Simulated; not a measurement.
# CAu3La, a composed functional: a self-consistent calculation at fixed positions

Program: an electronic-structure code (development build), plane waves with its own PAW datasets. The cell is a known structure type with other elements put in, at an estimated volume. It was generated, and needn't be a real material.

## Input

Lengths are in Å, energies in eV and positions fractional. Keys for the starting density, mixing and convergence are left out.

```yaml
crystal:
  lattice:
    - [4.472428, 0.0, 0.0]
    - [0.0, 4.472428, 0.0]
    - [0.0, 0.0, 4.472428]
  atoms:
    - { symbol: C, position: [0.5, 0.5, 0.5] }
    - { symbol: Au, position: [0.0, 0.5, 0.5] }
    - { symbol: Au, position: [0.5, 0.0, 0.5] }
    - { symbol: Au, position: [0.5, 0.5, 0.0] }
    - { symbol: La, position: [0.0, 0.0, 0.0] }
kpoints:
  mp_grid: { grid: [4, 4, 4], shift: [0.0, 0.0, 0.0] }
magnetization:
  spin_polarized: false
scf:
  occupations: { method: cold, width: 0.0966 }
  lower_state_search: "off"
hamiltonian:
  pseudopotentials: { kind: paw }
  xc: { exchange: r2scan, correlation: pbesol }
basis:
  ecutwfc: 500
```

## Result

- Free energy: -46058.1980 eV per cell, -9211.6396 eV per atom (its zero depends on the PAW datasets)
- Energy extrapolated to zero smearing: -46058.1974 eV per cell
- Valence electrons: 72
- k-points at the start of the run: 10
- Spin: not polarised

Electrons near each atom are the smooth valence density's integral over a sphere (radii in Å: C 1.06, Au 1.40, La 1.40). The spheres may overlap, only waves up to 11 Å⁻¹ are summed, and the values aren't ionic charges.

| Atom | Electrons |
|---|---|
| C 1 | 3.74 |
| Au 2 | 18.05 |
| Au 3 | 18.05 |
| Au 4 | 18.05 |
| La 5 | 8.25 |

Long-wave Fourier components of the smooth valence density, as its integral over the cell times exp(-iG·r), in electrons:

| h k l | d, Å | Re | Im |
|---|---|---|---|
| 0 0 1 | 4.472 | -11.7 | 0.00 |
| 0 1 0 | 4.472 | -11.7 | 0.00 |
| 1 0 0 | 4.472 | -11.7 | 0.00 |
| 0 1 1 | 3.163 | -5.55 | 0.00 |
| 0 1 -1 | 3.163 | -5.55 | 0.00 |
| 1 0 1 | 3.163 | -5.55 | 0.00 |
| 1 0 -1 | 3.163 | -5.55 | 0.00 |
| 1 1 0 | 3.163 | -5.55 | 0.00 |
| 1 -1 0 | 3.163 | -5.55 | 0.00 |
| 1 1 1 | 2.582 | 31.3 | 0.00 |
| 1 1 -1 | 2.582 | 31.3 | 0.00 |
| 1 -1 1 | 2.582 | 31.3 | 0.00 |
| 1 -1 -1 | 2.582 | 31.3 | 0.00 |
| 0 0 2 | 2.236 | 28.8 | 0.00 |

This state isn't known to be the ground state.
